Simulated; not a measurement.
# InFe2Na3O6, r2SCAN: a self-consistent calculation at fixed positions

Program: an electronic-structure code (development build), plane waves with its own PAW datasets. The cell is a known structure type with other elements put in, at an estimated volume. It was generated, and needn't be a real material.

## Input

Lengths are in Å, energies in eV and positions fractional. Keys for the starting density, mixing and convergence are left out.

```yaml
crystal:
  lattice:
    - [2.668681, 4.618273, 0.0]
    - [2.668681, -4.618273, 0.0]
    - [1.784555, 0.0, -5.383378]
  atoms:
    - { symbol: In, position: [0.0, 0.0, 0.0] }
    - { symbol: Fe, position: [0.6675, 0.3325, 0.0] }
    - { symbol: Fe, position: [0.3325, 0.6675, 0.0] }
    - { symbol: Na, position: [0.5, 0.5, 0.5] }
    - { symbol: Na, position: [0.8315, 0.1685, 0.5] }
    - { symbol: Na, position: [0.1685, 0.8315, 0.5] }
    - { symbol: O, position: [0.6185, 0.9303, 0.2103] }
    - { symbol: O, position: [0.0697, 0.3815, 0.7897] }
    - { symbol: O, position: [0.3815, 0.0697, 0.7897] }
    - { symbol: O, position: [0.9303, 0.6185, 0.2103] }
    - { symbol: O, position: [0.7499, 0.7499, 0.8031] }
    - { symbol: O, position: [0.2501, 0.2501, 0.1969] }
kpoints:
  mp_grid: { grid: [4, 4, 4], shift: [0.5, 0.5, 0.5] }
magnetization:
  spin_polarized: false
scf:
  occupations: { method: fermi_dirac }
  lower_state_search: "off"
hamiltonian:
  pseudopotentials: { kind: paw }
  xc: r2scan
basis:
  ecutwfc: 500
```

## Result

- Free energy: -22460.6482 eV per cell, -1871.7207 eV per atom (its zero depends on the PAW datasets)
- Energy extrapolated to zero smearing: -22460.4433 eV per cell
- Valence electrons: 108
- k-points at the start of the run: 20
- Spin: not polarised

Electrons near each atom are the smooth valence density's integral over a sphere (radii in Å: In 1.40, Fe 1.40, Na 1.40, O 0.95). The spheres may overlap, only waves up to 11 Å⁻¹ are summed, and the values aren't ionic charges.

| Atom | Electrons |
|---|---|
| In 1 | 12.55 |
| Fe 2 | 15.49 |
| Fe 3 | 15.49 |
| Na 4 | 8.50 |
| Na 5 | 8.48 |
| Na 6 | 8.48 |
| O 7 | 5.70 |
| O 8 | 5.70 |
| O 9 | 5.70 |
| O 10 | 5.70 |
| O 11 | 5.71 |
| O 12 | 5.71 |

Long-wave Fourier components of the smooth valence density, as its integral over the cell times exp(-iG·r), in electrons:

| h k l | d, Å | Re | Im |
|---|---|---|---|
| 0 0 1 | 5.383 | 24.0 | 0.00 |
| 1 -1 0 | 4.618 | -1.52 | 0.00 |
| 0 1 0 | 4.442 | -1.83 | 0.00 |
| 1 0 0 | 4.442 | -1.83 | 0.00 |
| 0 1 1 | 4.012 | -1.66 | 0.00 |
| 1 0 1 | 4.012 | -1.66 | 0.00 |
| 1 -1 1 | 3.505 | -2.23 | 0.00 |
| 1 -1 -1 | 3.505 | -2.23 | 0.00 |
| 0 1 -1 | 3.039 | -4.20 | 0.00 |
| 1 0 -1 | 3.039 | -4.20 | 0.00 |
| 0 0 2 | 2.692 | 25.8 | 0.00 |
| 0 1 2 | 2.648 | -5.70 | 0.00 |
| 1 0 2 | 2.648 | -5.70 | 0.00 |
| 1 1 1 | 2.633 | 7.01 | 0.00 |

This state isn't known to be the ground state.
